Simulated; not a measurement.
# S8Sc4Mn, a composed functional: a self-consistent calculation at fixed positions

Program: an electronic-structure code (development build), plane waves with its own PAW datasets. The cell is a crystal's, with a point defect. It was generated, and needn't be a real material.

## Input

Lengths are in Å, energies in eV and positions fractional. Keys for the starting density, mixing and convergence are left out.

```yaml
crystal:
  lattice:
    - [0.041595, 5.157307, 5.260707]
    - [5.31069, -0.020126, 5.322429]
    - [5.312557, 5.220895, -0.021993]
  atoms:
    - { symbol: S, position: [0.246952, 0.262116, 0.255746] }
    - { symbol: S, position: [0.25683, 0.759756, 0.75273] }
    - { symbol: S, position: [0.250708, 0.247918, 0.736529] }
    - { symbol: S, position: [0.747112, 0.269946, 0.741861] }
    - { symbol: S, position: [0.726621, 0.26576, 0.25766] }
    - { symbol: S, position: [0.743814, 0.750106, 0.739285] }
    - { symbol: S, position: [0.271041, 0.724453, 0.241626] }
    - { symbol: S, position: [0.733425, 0.754136, 0.272639] }
    - { symbol: Sc, position: [0.495628, 0.515029, 0.505487] }
    - { symbol: Sc, position: [0.010673, 0.491302, 0.50296] }
    - { symbol: Sc, position: [0.509172, 0.492685, 0.003885] }
    - { symbol: Sc, position: [0.502175, 0.996425, 0.492018] }
    - { symbol: Mn, position: [0.884328, 0.862446, 0.866431] }
kpoints:
  mp_grid: { grid: [3, 3, 3], shift: [0.5, 0.5, 0.0] }
magnetization:
  spin_polarized: false
scf:
  occupations: { method: fermi_dirac }
  lower_state_search: "off"
hamiltonian:
  pseudopotentials: { kind: paw }
  xc: { exchange: { rpbe: 0.77, b88: 0.23 }, correlation: pbe }
basis:
  ecutwfc: 420
```

## Result

- Free energy: -19725.6701 eV per cell, -1517.3592 eV per atom (its zero depends on the PAW datasets)
- Energy extrapolated to zero smearing: -19725.4668 eV per cell
- Valence electrons: 107
- k-points at the start of the run: 14
- Spin: not polarised

Electrons near each atom are the smooth valence density's integral over a sphere (radii in Å: S 1.32, Sc 1.40, Mn 1.40). The spheres may overlap, only waves up to 11 Å⁻¹ are summed, and the values aren't ionic charges.

| Atom | Electrons |
|---|---|
| S 1 | 5.31 |
| S 2 | 5.44 |
| S 3 | 5.29 |
| S 4 | 5.39 |
| S 5 | 5.30 |
| S 6 | 5.42 |
| S 7 | 5.32 |
| S 8 | 5.41 |
| Sc 9 | 9.57 |
| Sc 10 | 9.63 |
| Sc 11 | 9.66 |
| Sc 12 | 9.65 |
| Mn 13 | 14.24 |

Long-wave Fourier components of the smooth valence density, as its integral over the cell times exp(-iG·r), in electrons:

| h k l | d, Å | Re | Im |
|---|---|---|---|
| 0 0 1 | 6.112 | -11.3 | 9.54 |
| 0 1 0 | 6.108 | -11.5 | 10.1 |
| 1 1 1 | 6.077 | 11.4 | 9.35 |
| 1 0 0 | 6.013 | -10.7 | 8.39 |
| 1 1 0 | 5.302 | -0.34 | 11.4 |
| 0 1 1 | 5.291 | -1.84 | 12.9 |
| 1 0 1 | 5.199 | 0.08 | 14.7 |
| 1 2 1 | 3.759 | -11.7 | -1.94 |
| 0 1 -1 | 3.742 | 11.5 | -0.59 |
| 1 0 -1 | 3.731 | 11.5 | -2.60 |
| 1 1 2 | 3.724 | -11.6 | -3.14 |
| 1 -1 0 | 3.693 | 11.6 | 0.17 |
| 2 1 1 | 3.683 | -11.6 | -1.05 |
| 1 2 0 | 3.209 | -21.8 | 7.66 |

This state isn't known to be the ground state.
